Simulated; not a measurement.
# Pt2Sn4, a composed functional: a self-consistent calculation at fixed positions

Program: an electronic-structure code (development build), plane waves with its own PAW datasets. The cell is a known structure type with other elements put in, at an estimated volume, with no exact symmetry. It was generated, and needn't be a real material.

## Input

Lengths are in Å, energies in eV and positions fractional. Keys for the starting density, mixing and convergence are left out.

```yaml
crystal:
  lattice:
    - [-6.68610884, 3.30447717, 3.30615753]
    - [3.36706588, 0.0343044, 3.31987604]
    - [3.37921958, 3.3546578, 0.0221507]
  atoms:
    - { symbol: Pt, position: [0.990592, 0.026526, 0.016448] }
    - { symbol: Pt, position: [0.496338, 0.50045, 0.496563] }
    - { symbol: Sn, position: [0.117377, 0.396543, 0.352894] }
    - { symbol: Sn, position: [0.618255, 0.891517, 0.866649] }
    - { symbol: Sn, position: [0.366764, 0.166422, 0.082427] }
    - { symbol: Sn, position: [0.873336, 0.624472, 0.642644] }
kpoints:
  mp_grid: { grid: [3, 5, 5], shift: [0.0, 0.5, 0.5] }
magnetization:
  spin_polarized: false
scf:
  occupations: { method: cold, width: 0.099 }
  lower_state_search: "off"
hamiltonian:
  pseudopotentials: { kind: paw }
  xc: { exchange: r2scan, correlation: pbe }
basis:
  ecutwfc: 500
```

## Result

- Free energy: -49224.6709 eV per cell, -8204.1118 eV per atom (its zero depends on the PAW datasets)
- Energy extrapolated to zero smearing: -49224.6698 eV per cell
- Valence electrons: 92
- k-points at the start of the run: 38
- Spin: not polarised

Electrons near each atom are the smooth valence density's integral over a sphere (radii in Å: Pt 1.40, Sn 1.40). The spheres may overlap, only waves up to 11 Å⁻¹ are summed, and the values aren't ionic charges.

| Atom | Electrons |
|---|---|
| Pt 1 | 17.01 |
| Pt 2 | 16.98 |
| Sn 3 | 12.14 |
| Sn 4 | 12.13 |
| Sn 5 | 12.13 |
| Sn 6 | 12.15 |

Long-wave Fourier components of the smooth valence density, as its integral over the cell times exp(-iG·r), in electrons:

| h k l | d, Å | Re | Im |
|---|---|---|---|
| 1 0 0 | 7.674 | 0.40 | 0.30 |
| 1 -1 -1 | 4.065 | -1.58 | 4.11 |
| 0 0 1 | 4.023 | 3.01 | 0.61 |
| 0 1 0 | 3.993 | -2.43 | -3.55 |
| 0 1 1 | 3.883 | 25.5 | -3.27 |
| 1 0 -1 | 3.849 | 26.3 | 2.44 |
| 2 0 0 | 3.837 | 26.8 | 2.19 |
| 1 -1 0 | 3.830 | 25.9 | 3.48 |
| 2 -1 -1 | 3.358 | -12.2 | 0.84 |
| 1 0 1 | 3.333 | -10.8 | -4.35 |
| 1 1 0 | 3.311 | -11.3 | 1.97 |
| 1 1 1 | 3.070 | -1.53 | -3.40 |
| 2 0 -1 | 3.054 | 1.94 | 3.40 |
| 2 -1 0 | 3.049 | -2.33 | 0.47 |

This state isn't known to be the ground state.
